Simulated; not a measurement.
# Rh2Si2Gd2, PBE: a self-consistent calculation at fixed positions

Program: an electronic-structure code (development build), plane waves with its own PAW datasets. The cell is a known structure type with other elements put in, at an estimated volume. It was generated, and needn't be a real material.

## Input

Lengths are in Å, energies in eV and positions fractional. Keys for the starting density, mixing and convergence are left out.

```yaml
crystal:
  lattice:
    - [4.167078, 0.0, 0.0]
    - [0.0, 4.167078, 0.0]
    - [0.0, 0.0, 6.576653]
  atoms:
    - { symbol: Rh, position: [0.75, 0.25, 0.0] }
    - { symbol: Rh, position: [0.25, 0.75, 0.0] }
    - { symbol: Si, position: [0.25, 0.25, 0.175] }
    - { symbol: Si, position: [0.75, 0.75, 0.825] }
    - { symbol: Gd, position: [0.25, 0.25, 0.679] }
    - { symbol: Gd, position: [0.75, 0.75, 0.321] }
kpoints:
  mp_grid: { grid: [4, 4, 3], shift: [0.5, 0.5, 0.0] }
magnetization:
  spin_polarized: false
scf:
  occupations: { method: fermi_dirac, width: 0.1099 }
  lower_state_search: "off"
hamiltonian:
  pseudopotentials: { kind: paw }
  xc: pbe
basis:
  ecutwfc: 420
```

## Result

- Free energy: -32733.1072 eV per cell, -5455.5179 eV per atom (its zero depends on the PAW datasets)
- Energy extrapolated to zero smearing: -32732.1174 eV per cell
- Valence electrons: 78
- k-points at the start of the run: 6
- Spin: not polarised

Electrons near each atom are the smooth valence density's integral over a sphere (radii in Å: Rh 1.40, Si 1.40, Gd 1.40). The spheres may overlap, only waves up to 11 Å⁻¹ are summed, and the values aren't ionic charges.

| Atom | Electrons |
|---|---|
| Rh 1 | 16.69 |
| Rh 2 | 16.69 |
| Si 3 | 3.85 |
| Si 4 | 3.85 |
| Gd 5 | 15.92 |
| Gd 6 | 15.92 |

Long-wave Fourier components of the smooth valence density, as the integral over the cell of the density times exp(-iG·r), in electrons:

| h k l | d, Å | Re | Im |
|---|---|---|---|
| 0 0 1 | 6.577 | 19.9 | 0.00 |
| 0 1 1 | 3.520 | 18.6 | 0.00 |
| 0 1 -1 | 3.520 | -18.6 | 0.00 |
| 1 0 1 | 3.520 | 18.6 | 0.00 |
| 1 0 -1 | 3.520 | -18.6 | 0.00 |
| 0 0 2 | 3.288 | 6.82 | 0.00 |
| 1 1 0 | 2.947 | -1.65 | 0.00 |
| 1 -1 0 | 2.947 | 1.65 | 0.00 |
| 1 1 1 | 2.689 | 27.0 | 0.00 |
| 1 1 -1 | 2.689 | 27.0 | 0.00 |
| 1 -1 1 | 2.689 | -27.0 | 0.00 |
| 1 -1 -1 | 2.689 | -27.0 | 0.00 |
| 0 1 2 | 2.581 | -15.2 | 0.00 |
| 0 1 -2 | 2.581 | 15.2 | 0.00 |

This state isn't known to be the ground state. Spin polarisation was switched off, and a magnetic state may lie much lower.
